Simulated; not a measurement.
# Ce2Pt2Si4, r2SCAN: a self-consistent calculation at fixed positions

Program: an electronic-structure code (development build), plane waves with its own PAW datasets. The cell matches entry 1527722 of the Crystallography Open Database, at 0.973 times its volume per atom.

## Input

Lengths are in Å, energies in eV and positions fractional. Keys for the starting density, mixing and convergence are left out.

```yaml
crystal:
  lattice:
    - [2.12468314, 8.28368767, 0.0]
    - [2.12468314, -8.28368767, 0.0]
    - [0.0, 0.0, -4.19981677]
  atoms:
    - { symbol: Ce, position: [0.107, 0.893, 0.75] }
    - { symbol: Ce, position: [0.893, 0.107, 0.25] }
    - { symbol: Pt, position: [0.316, 0.684, 0.75] }
    - { symbol: Pt, position: [0.684, 0.316, 0.25] }
    - { symbol: Si, position: [0.749, 0.251, 0.75] }
    - { symbol: Si, position: [0.251, 0.749, 0.25] }
    - { symbol: Si, position: [0.457, 0.543, 0.75] }
    - { symbol: Si, position: [0.543, 0.457, 0.25] }
kpoints:
  mp_grid: { grid: [5, 5, 4], shift: [0.0, 0.0, 0.0] }
magnetization:
  spin_polarized: false
scf:
  occupations: { method: fermi_dirac }
  lower_state_search: standard
hamiltonian:
  pseudopotentials: { kind: paw }
  xc: r2scan
basis:
  ecutwfc: 500
```

## Result

- Free energy: -40817.3998 eV per cell, -5102.1750 eV per atom (its zero depends on the PAW datasets)
- Energy extrapolated to zero smearing: -40817.2523 eV per cell
- Valence electrons: 76
- k-points at the start of the run: 27
- Spin: not polarised

Electrons near each atom are the smooth valence density's integral over a sphere (radii in Å: Ce 1.40, Pt 1.40, Si 1.40). The spheres may overlap, only waves up to 11 Å⁻¹ are summed, and the values aren't ionic charges.

| Atom | Electrons |
|---|---|
| Ce 1 | 9.30 |
| Ce 2 | 9.30 |
| Pt 3 | 17.57 |
| Pt 4 | 17.57 |
| Si 5 | 4.00 |
| Si 6 | 4.00 |
| Si 7 | 3.53 |
| Si 8 | 3.53 |

Long-wave Fourier components of the smooth valence density, as its integral over the cell times exp(-iG·r), in electrons:

| h k l | d, Å | Re | Im |
|---|---|---|---|
| 1 -1 0 | 8.284 | -18.9 | 0.00 |
| 2 -2 0 | 4.142 | -8.89 | 0.00 |
| 0 1 0 | 4.116 | -4.11 | 0.00 |
| 1 0 0 | 4.116 | -4.11 | 0.00 |
| 1 -1 1 | 3.746 | -8.75 | 0.00 |
| 1 -1 -1 | 3.746 | 8.75 | 0.00 |
| 1 -2 0 | 3.368 | 16.1 | 0.00 |
| 2 -1 0 | 3.368 | 16.1 | 0.00 |
| 2 -2 1 | 2.949 | 23.2 | 0.00 |
| 2 -2 -1 | 2.949 | -23.2 | 0.00 |
| 0 1 1 | 2.940 | -23.4 | 0.00 |
| 0 1 -1 | 2.940 | 23.4 | 0.00 |
| 1 0 1 | 2.940 | 23.4 | 0.00 |
| 1 0 -1 | 2.940 | -23.4 | 0.00 |

This state isn't known to be the ground state.
